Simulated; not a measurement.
# Tl2HgGeEr4, PBE: a self-consistent calculation at fixed positions

Program: an electronic-structure code (development build), plane waves with its own PAW datasets. The cell is a known structure type with other elements put in, at an estimated volume. It was generated, and needn't be a real material.

## Input

Lengths are in Å, energies in eV and positions fractional. Keys for the starting density, mixing and convergence are left out.

```yaml
crystal:
  lattice:
    - [-3.99135, 3.99135, 3.375867]
    - [3.99135, -3.99135, 3.375867]
    - [3.99135, 3.99135, -3.375867]
  atoms:
    - { symbol: Tl, position: [0.5, 0.0, 0.5] }
    - { symbol: Tl, position: [0.0, 0.5, 0.5] }
    - { symbol: Hg, position: [0.5, 0.5, 0.0] }
    - { symbol: Ge, position: [0.0, 0.0, 0.0] }
    - { symbol: Er, position: [0.40113, 0.40113, 0.35148] }
    - { symbol: Er, position: [0.59887, 0.95035, 0.0] }
    - { symbol: Er, position: [0.04965, 0.04965, 0.64852] }
    - { symbol: Er, position: [0.95035, 0.59887, 0.0] }
kpoints:
  mp_grid: { grid: [4, 4, 3], shift: [0.0, 0.0, 0.5] }
magnetization:
  spin_polarized: false
scf:
  occupations: { method: fermi_dirac, width: 0.0977 }
  lower_state_search: "off"
hamiltonian:
  pseudopotentials: { kind: paw }
  xc: pbe
basis:
  ecutwfc: 420
```

## Result

- Free energy: -89341.7744 eV per cell, -11167.7218 eV per atom (its zero depends on the PAW datasets)
- Energy extrapolated to zero smearing: -89340.7252 eV per cell
- Valence electrons: 148
- k-points at the start of the run: 17
- Spin: not polarised

Electrons near each atom are the smooth valence density's integral over a sphere (radii in Å: Tl 1.40, Hg 1.40, Ge 1.40, Er 1.40). The spheres may overlap, only waves up to 11 Å⁻¹ are summed, and the values aren't ionic charges.

| Atom | Electrons |
|---|---|
| Tl 1 | 11.34 |
| Tl 2 | 11.34 |
| Hg 3 | 18.84 |
| Ge 4 | 13.43 |
| Er 5 | 20.10 |
| Er 6 | 20.10 |
| Er 7 | 20.11 |
| Er 8 | 20.10 |

Long-wave Fourier components of the smooth valence density, as its integral over the cell times exp(-iG·r), in electrons:

| h k l | d, Å | Re | Im |
|---|---|---|---|
| 0 0 1 | 5.645 | 23.9 | 0.00 |
| 1 -1 0 | 5.645 | 23.9 | 0.00 |
| 1 0 0 | 5.155 | 0.56 | 0.00 |
| 0 1 0 | 5.155 | 0.56 | 0.00 |
| 0 1 -1 | 5.155 | 0.56 | 0.00 |
| 1 0 -1 | 5.155 | 0.56 | 0.00 |
| 1 -1 1 | 3.991 | 4.01 | 0.00 |
| 1 -1 -1 | 3.991 | 4.01 | 0.00 |
| 1 1 -1 | 3.376 | -19.7 | 0.00 |
| 1 0 1 | 3.156 | -5.45 | 42.6 |
| 0 1 1 | 3.156 | -5.45 | 42.6 |
| 0 1 -2 | 3.156 | -5.45 | 42.6 |
| 2 -1 0 | 3.156 | -5.44 | -42.6 |
| 1 0 -2 | 3.156 | -5.45 | 42.6 |

This state isn't known to be the ground state.
